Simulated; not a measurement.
# LaIn, a composed functional: a self-consistent calculation at fixed positions

Program: an electronic-structure code (development build), plane waves with its own PAW datasets. The cell is a known structure type with other elements put in, at an estimated volume. It was generated, and needn't be a real material.

## Input

Lengths are in Å, energies in eV and positions fractional. Keys for the starting density, mixing and convergence are left out.

```yaml
crystal:
  lattice:
    - [0.0, 3.126562, 3.126562]
    - [3.126562, 0.0, 3.126562]
    - [3.126562, 3.126562, 0.0]
  atoms:
    - { symbol: La, position: [0.0, 0.0, 0.0] }
    - { symbol: In, position: [0.5, 0.5, 0.5] }
kpoints:
  mp_grid: { grid: [5, 5, 5], shift: [0.0, 0.0, 0.0] }
magnetization:
  spin_polarized: false
scf:
  occupations: { method: fermi_dirac }
  lower_state_search: "off"
hamiltonian:
  pseudopotentials: { kind: paw }
  xc: { exchange: r2scan, correlation: pbe }
basis:
  ecutwfc: 500
```

## Result

- Free energy: -11875.6063 eV per cell, -5937.8032 eV per atom (its zero depends on the PAW datasets)
- Energy extrapolated to zero smearing: -11875.5448 eV per cell
- Valence electrons: 24
- k-points at the start of the run: 10
- Spin: not polarised

Electrons near each atom are the smooth valence density's integral over a sphere (radii in Å: La 1.40, In 1.40). The spheres may overlap, only waves up to 11 Å⁻¹ are summed, and the values aren't ionic charges.

| Atom | Electrons |
|---|---|
| La 1 | 8.24 |
| In 2 | 11.63 |

Long-wave Fourier components of the smooth valence density, as its integral over the cell times exp(-iG·r), in electrons:

| h k l | d, Å | Re | Im |
|---|---|---|---|
| 0 0 1 | 3.610 | -3.55 | 0.00 |
| 0 1 0 | 3.610 | -3.55 | 0.00 |
| 1 0 0 | 3.610 | -3.55 | 0.00 |
| 1 1 1 | 3.610 | -3.55 | 0.00 |
| 0 1 1 | 3.127 | 12.0 | 0.00 |
| 1 0 1 | 3.127 | 12.0 | 0.00 |
| 1 1 0 | 3.127 | 12.0 | 0.00 |
| 0 1 -1 | 2.211 | 7.44 | 0.00 |
| 1 0 -1 | 2.211 | 7.44 | 0.00 |
| 1 1 2 | 2.211 | 7.44 | 0.00 |
| 1 2 1 | 2.211 | 7.44 | 0.00 |
| 1 -1 0 | 2.211 | 7.44 | 0.00 |
| 2 1 1 | 2.211 | 7.44 | 0.00 |
| 0 1 2 | 1.885 | -3.21 | 0.00 |

This state isn't known to be the ground state.
